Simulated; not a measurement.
# ClDyAu, a composed functional: a self-consistent calculation at fixed positions

Program: an electronic-structure code (development build), plane waves with its own PAW datasets. The cell is a known structure type with other elements put in, then strained and with its atoms displaced. It was generated, and needn't be a real material.

## Input

Lengths are in Å, energies in eV and positions fractional. Keys for the starting density, mixing and convergence are left out.

```yaml
crystal:
  lattice:
    - [0.034174, 3.257209, 3.198724]
    - [3.260021, 0.016549, 3.216349]
    - [3.268731, 3.283544, 0.007839]
  atoms:
    - { symbol: Cl, position: [0.998692, 0.990844, 0.031159] }
    - { symbol: Dy, position: [0.520211, 0.510303, 0.424144] }
    - { symbol: Au, position: [0.246967, 0.241199, 0.240876] }
kpoints:
  mp_grid: { grid: [5, 5, 5], shift: [0.5, 0.5, 0.0] }
magnetization:
  spin_polarized: false
scf:
  occupations: { method: fermi_dirac }
  lower_state_search: standard
hamiltonian:
  pseudopotentials: { kind: paw }
  xc: { exchange: r2scan, correlation: pbesol }
basis:
  ecutwfc: 500
```

## Result

- Free energy: -24890.8466 eV per cell, -8296.9489 eV per atom (its zero depends on the PAW datasets)
- Energy extrapolated to zero smearing: -24890.6691 eV per cell
- Valence electrons: 46
- k-points at the start of the run: 63
- Spin: not polarised

Electrons near each atom are the smooth valence density's integral over a sphere (radii in Å: Cl 1.28, Dy 1.40, Au 1.40). The spheres may overlap, only waves up to 11 Å⁻¹ are summed, and the values aren't ionic charges.

| Atom | Electrons |
|---|---|
| Cl 1 | 6.31 |
| Dy 2 | 17.96 |
| Au 3 | 18.14 |

Long-wave Fourier components of the smooth valence density, as its integral over the cell times exp(-iG·r), in electrons:

| h k l | d, Å | Re | Im |
|---|---|---|---|
| 1 1 1 | 3.760 | -11.3 | 9.16 |
| 0 0 1 | 3.748 | -7.71 | -21.5 |
| 0 1 0 | 3.736 | -9.19 | -12.7 |
| 1 0 0 | 3.708 | -9.57 | -12.0 |
| 1 0 1 | 3.262 | 3.84 | 2.93 |
| 0 1 1 | 3.247 | 3.59 | 3.44 |
| 1 1 0 | 3.204 | 4.42 | -3.22 |
| 1 1 2 | 2.317 | 18.2 | 8.05 |
| 1 2 1 | 2.289 | 20.5 | 3.67 |
| 0 1 -1 | 2.289 | 19.4 | -4.73 |
| 1 -1 0 | 2.286 | 20.9 | -1.04 |
| 2 1 1 | 2.282 | 20.6 | 2.63 |
| 1 0 -1 | 2.272 | 18.9 | -5.63 |
| 1 0 2 | 1.970 | -5.45 | 0.00 |

This state isn't known to be the ground state.
